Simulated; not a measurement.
# Ba2Ti2O6, r2SCAN +U: a self-consistent calculation at fixed positions

Program: an electronic-structure code (development build), plane waves with its own PAW datasets. The cell matches entry 9014668 of the Crystallography Open Database, at 1.021 times its volume per atom.

## Input

Lengths are in Å, energies in eV and positions fractional. Keys for the starting density, mixing and convergence are left out.

```yaml
crystal:
  lattice:
    - [4.02609379, 0.0, 0.0]
    - [0.0, 8.05218758, 0.0]
    - [0.0, 0.0, 4.04965351]
  atoms:
    - { symbol: Ba, position: [0.0, 0.0, 0.0] }
    - { symbol: Ba, position: [0.0, 0.5, 0.0] }
    - { symbol: Ti, position: [0.5, 0.25, 0.5021] }
    - { symbol: Ti, position: [0.5, 0.75, 0.5021] }
    - { symbol: O, position: [0.5, 0.25, 0.9847] }
    - { symbol: O, position: [0.5, 0.75, 0.9847] }
    - { symbol: O, position: [0.5, 0.0, 0.513] }
    - { symbol: O, position: [0.5, 0.5, 0.513] }
    - { symbol: O, position: [0.0, 0.25, 0.513] }
    - { symbol: O, position: [0.0, 0.75, 0.513] }
kpoints:
  mp_grid: { grid: [5, 3, 5], shift: [0.0, 0.0, 0.5] }
magnetization:
  spin_polarized: true
scf:
  occupations: { method: fermi_dirac }
hamiltonian:
  pseudopotentials: { kind: paw }
  xc: r2scan
  hubbard:
    projectors: all-electron-ortho-atomic
    sites: [{ species: Ti, l: d, u_eff: 4.28 }]
basis:
  ecutwfc: 500
```

## Result

- Free energy: -20360.2798 eV per cell, -2036.0280 eV per atom (its zero depends on the PAW datasets)
- Energy extrapolated to zero smearing: -20360.2798 eV per cell
- Valence electrons: 80
- k-points at the start of the run: 18
- Spin: collinear, with every site's spin moment under 0.01 μB

Electrons near each atom are the smooth valence density's integral over a sphere (radii in Å: Ba 1.40, Ti 1.40, O 0.95). The spheres may overlap, only waves up to 11 Å⁻¹ are summed, and the values aren't ionic charges.

| Atom | Electrons |
|---|---|
| Ba 1 | 7.43 |
| Ba 2 | 7.43 |
| Ti 3 | 11.42 |
| Ti 4 | 11.42 |
| O 5 | 5.75 |
| O 6 | 5.75 |
| O 7 | 5.75 |
| O 8 | 5.75 |
| O 9 | 5.75 |
| O 10 | 5.75 |

Long-wave Fourier components of the smooth valence density, as its integral over the cell times exp(-iG·r), in electrons:

| h k l | d, Å | Re | Im |
|---|---|---|---|
| 0 0 1 | 4.050 | -16.9 | 2.98 |
| 0 2 0 | 4.026 | -16.9 | 0.00 |
| 1 0 0 | 4.026 | -16.9 | 0.00 |
| 0 2 1 | 2.855 | 10.9 | -1.06 |
| 0 2 -1 | 2.855 | 10.9 | 1.06 |
| 1 0 1 | 2.855 | 10.9 | -1.06 |
| 1 0 -1 | 2.855 | 10.9 | 1.06 |
| 1 2 0 | 2.847 | 10.8 | 0.00 |
| 1 -2 0 | 2.847 | 10.8 | 0.00 |
| 1 2 1 | 2.329 | 14.5 | -0.33 |
| 1 2 -1 | 2.329 | 14.5 | 0.33 |
| 1 -2 1 | 2.329 | 14.5 | -0.33 |
| 1 -2 -1 | 2.329 | 14.5 | 0.33 |
| 0 0 2 | 2.025 | 30.0 | -1.07 |

This state isn't known to be the ground state.
